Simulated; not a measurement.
# O2Na2H2, PBEsol: a self-consistent calculation at fixed positions

Program: an electronic-structure code (development build), plane waves with its own PAW datasets. The cell is strained, with displaced atoms. It was generated, and needn't be a real material.

## Input

Lengths are in Å, energies in eV and positions fractional. Keys for the starting density, mixing and convergence are left out.

```yaml
crystal:
  lattice:
    - [3.33987, -0.023759, 0.058355]
    - [-0.023717, 3.208314, 0.074537]
    - [1.434845, 0.1146, 5.794108]
  atoms:
    - { symbol: O, position: [0.949374, 0.248944, 0.227965] }
    - { symbol: O, position: [0.028994, 0.750479, 0.770451] }
    - { symbol: Na, position: [0.528857, 0.252937, 0.832347] }
    - { symbol: Na, position: [0.539496, 0.75039, 0.14832] }
    - { symbol: H, position: [0.684274, 0.277903, 0.383439] }
    - { symbol: H, position: [0.343436, 0.75853, 0.60085] }
kpoints:
  mp_grid: { grid: [6, 6, 3], shift: [0.0, 0.0, 0.5] }
magnetization:
  spin_polarized: false
scf:
  occupations: { method: gaussian, width: 0.0839 }
  lower_state_search: "off"
hamiltonian:
  pseudopotentials: { kind: paw }
  xc: pbesol
basis:
  ecutwfc: 420
```

## Result

- Free energy: -4105.0172 eV per cell, -684.1695 eV per atom (its zero depends on the PAW datasets)
- Energy extrapolated to zero smearing: -4105.0172 eV per cell
- Valence electrons: 32
- k-points at the start of the run: 56
- Spin: not polarised

Electrons near each atom are the smooth valence density's integral over a sphere (radii in Å: O 0.95, Na 1.40, H 0.66). The spheres may overlap, only waves up to 11 Å⁻¹ are summed, and the values aren't ionic charges.

| Atom | Electrons |
|---|---|
| O 1 | 5.66 |
| O 2 | 5.57 |
| Na 3 | 8.49 |
| Na 4 | 8.52 |
| H 5 | 0.77 |
| H 6 | 0.60 |

Long-wave Fourier components of the smooth valence density, as its integral over the cell times exp(-iG·r), in electrons:

| h k l | d, Å | Re | Im |
|---|---|---|---|
| 0 0 1 | 5.764 | 9.05 | 0.46 |
| 1 0 0 | 3.227 | -4.50 | 3.60 |
| 0 1 0 | 3.206 | -0.13 | -0.02 |
| 1 0 1 | 3.188 | -2.46 | 1.30 |
| 0 0 2 | 2.882 | -13.7 | -0.71 |
| 0 1 1 | 2.857 | 1.65 | 0.53 |
| 0 1 -1 | 2.749 | -1.80 | 0.64 |
| 1 0 -1 | 2.549 | -8.01 | 1.91 |
| 1 0 2 | 2.493 | -2.07 | -1.03 |
| 1 -1 0 | 2.304 | -1.93 | -0.21 |
| 1 1 1 | 2.260 | -16.3 | 1.16 |
| 1 -1 1 | 2.260 | 16.4 | -0.92 |
| 1 1 0 | 2.246 | 2.12 | 0.06 |
| 0 1 2 | 2.193 | 9.30 | 1.16 |

This state isn't known to be the ground state.
